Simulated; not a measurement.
# Hf2Ge3, r2SCAN: a self-consistent calculation at fixed positions

Program: an electronic-structure code (development build), plane waves with its own PAW datasets. The cell is a crystal's, with a point defect. It was generated, and needn't be a real material.

## Input

Lengths are in Å, energies in eV and positions fractional. Keys for the starting density, mixing and convergence are left out.

```yaml
crystal:
  lattice:
    - [3.791409, -0.037903, -0.017328]
    - [1.970231, -7.710767, -0.109994]
    - [0.017166, -0.051054, -3.809018]
  atoms:
    - { symbol: Hf, position: [0.074613, 0.774312, 0.716383] }
    - { symbol: Hf, position: [0.946255, 0.183391, 0.248265] }
    - { symbol: Ge, position: [0.738502, 0.521992, 0.715255] }
    - { symbol: Ge, position: [0.235516, 0.506103, 0.247925] }
    - { symbol: Ge, position: [0.558533, 0.852606, 0.267061] }
kpoints:
  mp_grid: { grid: [5, 3, 5], shift: [0.5, 0.5, 0.5] }
magnetization:
  spin_polarized: false
scf:
  occupations: { method: fermi_dirac, width: 0.1263 }
  lower_state_search: "off"
hamiltonian:
  pseudopotentials: { kind: paw }
  xc: r2scan
basis:
  ecutwfc: 500
```

## Result

- Free energy: -44374.4672 eV per cell, -8874.8934 eV per atom (its zero depends on the PAW datasets)
- Energy extrapolated to zero smearing: -44374.3785 eV per cell
- Valence electrons: 94
- k-points at the start of the run: 38
- Spin: not polarised

Electrons near each atom are the smooth valence density's integral over a sphere (radii in Å: Hf 1.40, Ge 1.40). The spheres may overlap, only waves up to 11 Å⁻¹ are summed, and the values aren't ionic charges.

| Atom | Electrons |
|---|---|
| Hf 1 | 24.09 |
| Hf 2 | 23.55 |
| Ge 3 | 13.10 |
| Ge 4 | 13.06 |
| Ge 5 | 13.13 |

Long-wave Fourier components of the smooth valence density, as its integral over the cell times exp(-iG·r), in electrons:

| h k l | d, Å | Re | Im |
|---|---|---|---|
| 0 1 0 | 7.689 | -4.66 | 14.6 |
| 0 2 0 | 3.844 | -13.9 | -1.91 |
| 0 0 1 | 3.808 | -7.39 | -11.4 |
| 1 1 0 | 3.697 | 14.2 | -3.87 |
| 1 0 0 | 3.664 | 25.8 | 1.46 |
| 0 1 1 | 3.449 | -27.2 | -16.1 |
| 0 1 -1 | 3.377 | 28.6 | 5.37 |
| 1 2 0 | 3.077 | -18.2 | -13.9 |
| 1 -1 0 | 3.020 | -6.02 | 10.2 |
| 0 2 1 | 2.742 | -4.59 | -3.95 |
| 1 1 1 | 2.672 | -12.1 | 5.37 |
| 0 2 -1 | 2.670 | 7.66 | 0.71 |
| 1 0 1 | 2.643 | -4.05 | 4.90 |
| 1 0 -1 | 2.638 | 0.48 | -6.58 |

This state isn't known to be the ground state.
